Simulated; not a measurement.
# Zn3Te4Cs2Y4, r2SCAN: a self-consistent calculation at fixed positions

Program: an electronic-structure code (development build), plane waves with its own PAW datasets. The system is an isolated atom, molecule or cluster in a periodic box.

## Input

Lengths are in Å, energies in eV and positions fractional. Keys for the starting density, mixing and convergence are left out.

```yaml
crystal:
  lattice:
    - [15.40418, 0.0, 0.0]
    - [0.0, 15.40418, 0.0]
    - [0.0, 0.0, 15.40418]
  atoms:
    - { symbol: Zn, position: [0.22721572, 0.5, 0.5] }
    - { symbol: Te, position: [0.36360786, 0.39735174, 0.5] }
    - { symbol: Cs, position: [0.36360786, 0.724179976, 0.5] }
    - { symbol: Zn, position: [0.5, 0.5, 0.5] }
    - { symbol: Te, position: [0.5, 0.585999226, 0.3602092] }
    - { symbol: Te, position: [0.5, 0.585999226, 0.6397908] }
    - { symbol: "Y", position: [0.36360786, 0.458460555, 0.680505656] }
    - { symbol: "Y", position: [0.36360786, 0.458460555, 0.319494344] }
    - { symbol: Te, position: [0.63639214, 0.39735174, 0.5] }
    - { symbol: Cs, position: [0.63639214, 0.724179976, 0.5] }
    - { symbol: Zn, position: [0.77278428, 0.5, 0.5] }
    - { symbol: "Y", position: [0.63639214, 0.458460555, 0.680505656] }
    - { symbol: "Y", position: [0.63639214, 0.458460555, 0.319494344] }
kpoints:
  mp_grid: { grid: [1, 1, 1], shift: [0.0, 0.0, 0.0] }
magnetization:
  spin_polarized: false
scf:
  occupations: { method: fermi_dirac }
  lower_state_search: "off"
hamiltonian:
  pseudopotentials: { kind: paw }
  xc: r2scan
basis:
  ecutwfc: 500
```

## Result

- Free energy: -64762.4038 eV per cell, -4981.7234 eV per atom (its zero depends on the PAW datasets)
- Energy extrapolated to zero smearing: -64762.1211 eV per cell
- Valence electrons: 162
- k-points at the start of the run: 1
- Spin: not polarised

Electrons near each atom are the smooth valence density's integral over a sphere (radii in Å: Zn 1.40, Te 1.40, Cs 1.40, Y 1.40). The spheres may overlap, only waves up to 11 Å⁻¹ are summed, and the values aren't ionic charges.

| Atom | Electrons |
|---|---|
| Zn 1 | 10.99 |
| Te 2 | 14.30 |
| Cs 3 | 6.67 |
| Zn 4 | 11.43 |
| Te 5 | 14.31 |
| Te 6 | 14.31 |
| Y 7 | 8.75 |
| Y 8 | 8.75 |
| Te 9 | 14.30 |
| Cs 10 | 6.67 |
| Zn 11 | 10.99 |
| Y 12 | 8.75 |
| Y 13 | 8.75 |

Long-wave Fourier components of the smooth valence density, as its integral over the cell times exp(-iG·r), in electrons:

| h k l | d, Å | Re | Im |
|---|---|---|---|
| 0 0 1 | 15.404 | -122 | 0.00 |
| 0 1 0 | 15.404 | -132 | 2.80 |
| 1 0 0 | 15.404 | -98.8 | 0.00 |
| 0 1 1 | 10.892 | 95.8 | -2.93 |
| 0 1 -1 | 10.892 | 95.8 | -2.93 |
| 1 0 1 | 10.892 | 69.4 | 0.00 |
| 1 0 -1 | 10.892 | 69.4 | 0.00 |
| 1 1 0 | 10.892 | 78.0 | -6.86 |
| 1 -1 0 | 10.892 | 78.0 | 6.86 |
| 1 1 1 | 8.894 | -52.2 | 4.99 |
| 1 1 -1 | 8.894 | -52.2 | 4.99 |
| 1 -1 1 | 8.894 | -52.2 | -4.99 |
| 1 -1 -1 | 8.894 | -52.2 | -4.99 |
| 0 0 2 | 7.702 | 48.3 | 0.00 |

This state isn't known to be the ground state.
